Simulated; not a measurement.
# Os3Y3Sb3, a composed functional: a self-consistent calculation at fixed positions

Program: an electronic-structure code (development build), plane waves with its own PAW datasets. The cell is a known structure type with other elements put in, at an estimated volume. It was generated, and needn't be a real material.

## Input

Lengths are in Å, energies in eV and positions fractional. Keys for the starting density, mixing and convergence are left out.

```yaml
crystal:
  lattice:
    - [3.77667776, 6.54139577, 0.0]
    - [-3.77667776, 6.54139577, 0.0]
    - [0.0, 0.0, 3.83707706]
  atoms:
    - { symbol: Os, position: [0.3333, 0.3334, 0.0] }
    - { symbol: Os, position: [0.6667, 0.6666, 0.0] }
    - { symbol: "Y", position: [0.585, 0.415, 0.5] }
    - { symbol: "Y", position: [0.415, 0.0, 0.5] }
    - { symbol: "Y", position: [0.0, 0.585, 0.5] }
    - { symbol: Os, position: [0.0, 0.0, 0.5] }
    - { symbol: Sb, position: [0.245, 0.755, 0.0] }
    - { symbol: Sb, position: [0.755, 0.0, 0.0] }
    - { symbol: Sb, position: [0.0, 0.245, 0.0] }
kpoints:
  mp_grid: { grid: [3, 3, 5], shift: [0.0, 0.0, 0.5] }
magnetization:
  spin_polarized: false
scf:
  occupations: { method: fermi_dirac }
  lower_state_search: "off"
hamiltonian:
  pseudopotentials: { kind: paw }
  xc: { exchange: { slater: 0.4, rpw86: 0.6 }, correlation: lyp }
basis:
  ecutwfc: 420
```

## Result

- Free energy: -64545.6585 eV per cell, -7171.7398 eV per atom (its zero depends on the PAW datasets)
- Energy extrapolated to zero smearing: -64545.5638 eV per cell
- Valence electrons: 126
- k-points at the start of the run: 12
- Spin: not polarised

Electrons near each atom are the smooth valence density's integral over a sphere (radii in Å: Os 1.40, Y 1.40, Sb 1.40). The spheres may overlap, only waves up to 11 Å⁻¹ are summed, and the values aren't ionic charges.

| Atom | Electrons |
|---|---|
| Os 1 | 14.82 |
| Os 2 | 14.82 |
| Y 3 | 9.01 |
| Y 4 | 9.01 |
| Y 5 | 9.01 |
| Os 6 | 15.13 |
| Sb 7 | 13.36 |
| Sb 8 | 13.36 |
| Sb 9 | 13.36 |

Long-wave Fourier components of the smooth valence density, as its integral over the cell times exp(-iG·r), in electrons:

| h k l | d, Å | Re | Im |
|---|---|---|---|
| 0 1 0 | 6.541 | 7.34 | 0.00 |
| 1 1 0 | 6.541 | 7.35 | 0.00 |
| 1 0 0 | 6.541 | 7.35 | 0.00 |
| 0 0 1 | 3.837 | 22.8 | 0.00 |
| 1 2 0 | 3.777 | 15.5 | 7.64 |
| 1 -1 0 | 3.777 | 15.5 | 7.64 |
| 2 1 0 | 3.777 | 15.5 | -7.64 |
| 0 1 1 | 3.310 | -5.73 | 0.00 |
| 0 1 -1 | 3.310 | -5.73 | 0.00 |
| 1 0 1 | 3.310 | -5.72 | 0.00 |
| 1 0 -1 | 3.310 | -5.72 | 0.00 |
| 1 1 1 | 3.310 | -5.72 | 0.00 |
| 1 1 -1 | 3.310 | -5.72 | 0.00 |
| 0 2 0 | 3.271 | 1.90 | 0.00 |

This state isn't known to be the ground state.
